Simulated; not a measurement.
# ScB2, r2SCAN: a self-consistent calculation at fixed positions

Program: an electronic-structure code (development build), plane waves with its own PAW datasets. The cell matches entry 1510831 of the Crystallography Open Database, at 1.046 times its volume per atom.

## Input

Lengths are in Å, energies in eV and positions fractional. Keys for the starting density, mixing and convergence are left out.

```yaml
crystal:
  lattice:
    - [1.598781, 2.76917, 0.0]
    - [-1.598781, 2.76917, 0.0]
    - [0.0, 0.0, 3.573149]
  atoms:
    - { symbol: Sc, position: [0.0, 0.0, 0.0] }
    - { symbol: B, position: [0.3333, 0.3334, 0.5] }
    - { symbol: B, position: [0.6666, 0.6667, 0.5] }
kpoints:
  mp_grid: { grid: [6, 6, 5], shift: [0.0, 0.0, 0.5] }
magnetization:
  spin_polarized: false
scf:
  occupations: { method: gaussian, width: 0.0836 }
  lower_state_search: "off"
hamiltonian:
  pseudopotentials: { kind: paw }
  xc: r2scan
basis:
  ecutwfc: 500
```

## Result

- Free energy: -2456.3994 eV per cell, -818.7998 eV per atom (its zero depends on the PAW datasets)
- Energy extrapolated to zero smearing: -2456.3975 eV per cell
- Valence electrons: 17
- k-points at the start of the run: 39
- Spin: not polarised

Electrons near each atom are the smooth valence density's integral over a sphere (radii in Å: Sc 1.40, B 1.15). The spheres may overlap, only waves up to 11 Å⁻¹ are summed, and the values aren't ionic charges.

| Atom | Electrons |
|---|---|
| Sc 1 | 9.78 |
| B 2 | 3.09 |
| B 3 | 3.09 |

Long-wave Fourier components of the smooth valence density, as its integral over the cell times exp(-iG·r), in electrons:

| h k l | d, Å | Re | Im |
|---|---|---|---|
| 0 0 1 | 3.573 | 3.72 | 0.00 |
| 1 1 0 | 2.769 | 4.61 | 0.00 |
| 0 1 0 | 2.769 | 4.61 | 0.00 |
| 1 0 0 | 2.769 | 4.61 | 0.00 |
| 1 1 1 | 2.189 | 5.27 | 0.00 |
| 1 1 -1 | 2.189 | 5.27 | 0.00 |
| 0 1 1 | 2.189 | 5.28 | 0.00 |
| 0 1 -1 | 2.189 | 5.28 | 0.00 |
| 1 0 1 | 2.189 | 5.28 | 0.00 |
| 1 0 -1 | 2.189 | 5.28 | 0.00 |
| 0 0 2 | 1.787 | 3.92 | 0.00 |
| 1 2 0 | 1.599 | 2.88 | 0.00 |
| 2 1 0 | 1.599 | 2.88 | 0.00 |
| 1 -1 0 | 1.599 | 2.88 | 0.00 |

This state isn't known to be the ground state.
